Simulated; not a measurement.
# Pd3Ta, PBE: a self-consistent calculation at fixed positions

Program: an electronic-structure code (development build), plane waves with its own PAW datasets. The cell matches entry 1523443 of the Crystallography Open Database, at 1.045 times its volume per atom.

## Input

Lengths are in Å, energies in eV and positions fractional. Keys for the starting density, mixing and convergence are left out.

```yaml
crystal:
  lattice:
    - [0.0, 3.936833, 0.0]
    - [3.936833, 0.0, 0.0]
    - [1.968417, 1.968417, -4.04743]
  atoms:
    - { symbol: Pd, position: [0.75, 0.25, 0.5] }
    - { symbol: Pd, position: [0.25, 0.75, 0.5] }
    - { symbol: Ta, position: [0.0, 0.0, 0.0] }
    - { symbol: Pd, position: [0.5, 0.5, 0.0] }
kpoints:
  mp_grid: { grid: [5, 5, 5], shift: [0.0, 0.0, 0.0] }
magnetization:
  spin_polarized: false
scf:
  occupations: { method: fermi_dirac }
  lower_state_search: "off"
hamiltonian:
  pseudopotentials: { kind: paw }
  xc: pbe
basis:
  ecutwfc: 420
```

## Result

- Free energy: -30852.7673 eV per cell, -7713.1918 eV per atom (its zero depends on the PAW datasets)
- Energy extrapolated to zero smearing: -30852.7395 eV per cell
- Valence electrons: 67
- k-points at the start of the run: 18
- Spin: not polarised

Electrons near each atom are the smooth valence density's integral over a sphere (radii in Å: Pd 1.40, Ta 1.40). The spheres may overlap, only waves up to 11 Å⁻¹ are summed, and the values aren't ionic charges.

| Atom | Electrons |
|---|---|
| Pd 1 | 17.46 |
| Pd 2 | 17.46 |
| Ta 3 | 11.04 |
| Pd 4 | 17.48 |

Long-wave Fourier components of the smooth valence density, as its integral over the cell times exp(-iG·r), in electrons:

| h k l | d, Å | Re | Im |
|---|---|---|---|
| 0 0 1 | 4.047 | -5.44 | 0.00 |
| 0 1 0 | 3.540 | -5.37 | 0.00 |
| 0 1 1 | 3.540 | -5.37 | 0.00 |
| 1 0 0 | 3.540 | -5.37 | 0.00 |
| 1 0 1 | 3.540 | -5.37 | 0.00 |
| 1 -1 0 | 2.784 | -5.02 | 0.00 |
| 1 1 1 | 2.784 | -5.02 | 0.00 |
| 1 1 0 | 2.294 | 31.0 | 0.00 |
| 1 1 2 | 2.294 | 31.0 | 0.00 |
| 1 -1 1 | 2.294 | 31.0 | 0.00 |
| 1 -1 -1 | 2.294 | 31.0 | 0.00 |
| 0 1 2 | 2.226 | -4.39 | 0.00 |
| 0 1 -1 | 2.226 | -4.39 | 0.00 |
| 1 0 2 | 2.226 | -4.39 | 0.00 |

This state isn't known to be the ground state.
